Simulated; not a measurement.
# Ba2Ti2O6, PBE +U: a self-consistent calculation at fixed positions

Program: an electronic-structure code (development build), plane waves with its own PAW datasets. The cell matches entry 1559963 of the Crystallography Open Database, at 1.044 times its volume per atom.

## Input

Lengths are in Å, energies in eV and positions fractional. Keys for the starting density, mixing and convergence are left out.

```yaml
crystal:
  lattice:
    - [4.09418453, 0.0, 0.0]
    - [0.0, 8.18836906, 0.0]
    - [0.0, 0.0, 4.09418453]
  atoms:
    - { symbol: Ba, position: [0.0, 0.0, 0.0] }
    - { symbol: Ba, position: [0.0, 0.5, 0.0] }
    - { symbol: Ti, position: [0.5, 0.25, 0.5], spin: 1.0 }
    - { symbol: Ti, position: [0.5, 0.75, 0.5], spin: 1.0 }
    - { symbol: O, position: [0.5, 0.25, 0.0] }
    - { symbol: O, position: [0.5, 0.75, 0.0] }
    - { symbol: O, position: [0.0, 0.25, 0.5] }
    - { symbol: O, position: [0.0, 0.75, 0.5] }
    - { symbol: O, position: [0.5, 0.0, 0.5] }
    - { symbol: O, position: [0.5, 0.5, 0.5] }
kpoints:
  mp_grid: { grid: [5, 3, 5], shift: [0.5, 0.0, 0.5] }
magnetization:
  spin_polarized: true
scf:
  occupations: { method: methfessel_paxton, width: 0.1948 }
  lower_state_search: "off"
hamiltonian:
  pseudopotentials: { kind: paw }
  xc: pbe
  hubbard:
    projectors: all-electron-ortho-atomic
    sites: [{ species: Ti, l: d, u_eff: 3.91 }]
basis:
  ecutwfc: 420
```

## Result

- Free energy: -20312.2314 eV per cell, -2031.2231 eV per atom (its zero depends on the PAW datasets)
- Energy extrapolated to zero smearing: -20312.2314 eV per cell
- Valence electrons: 80
- k-points at the start of the run: 12
- Spin: collinear, with every site's spin moment under 0.01 μB

Electrons near each atom are the smooth valence density's integral over a sphere (radii in Å: Ba 1.40, Ti 1.40, O 0.95). The spheres may overlap, only waves up to 11 Å⁻¹ are summed, and the values aren't ionic charges.

| Atom | Electrons |
|---|---|
| Ba 1 | 7.41 |
| Ba 2 | 7.41 |
| Ti 3 | 11.25 |
| Ti 4 | 11.25 |
| O 5 | 5.68 |
| O 6 | 5.68 |
| O 7 | 5.68 |
| O 8 | 5.68 |
| O 9 | 5.68 |
| O 10 | 5.68 |

Long-wave Fourier components of the smooth valence density, as its integral over the cell times exp(-iG·r), in electrons:

| h k l | d, Å | Re | Im |
|---|---|---|---|
| 0 0 1 | 4.094 | -16.9 | 0.00 |
| 0 2 0 | 4.094 | -16.9 | 0.00 |
| 1 0 0 | 4.094 | -16.9 | 0.00 |
| 0 2 1 | 2.895 | 11.3 | 0.00 |
| 0 2 -1 | 2.895 | 11.3 | 0.00 |
| 1 0 1 | 2.895 | 11.3 | 0.00 |
| 1 0 -1 | 2.895 | 11.3 | 0.00 |
| 1 2 0 | 2.895 | 11.3 | 0.00 |
| 1 -2 0 | 2.895 | 11.3 | 0.00 |
| 1 2 1 | 2.364 | 14.7 | 0.00 |
| 1 2 -1 | 2.364 | 14.7 | 0.00 |
| 1 -2 1 | 2.364 | 14.7 | 0.00 |
| 1 -2 -1 | 2.364 | 14.7 | 0.00 |
| 0 0 2 | 2.047 | 30.7 | 0.00 |

This state isn't known to be the ground state.
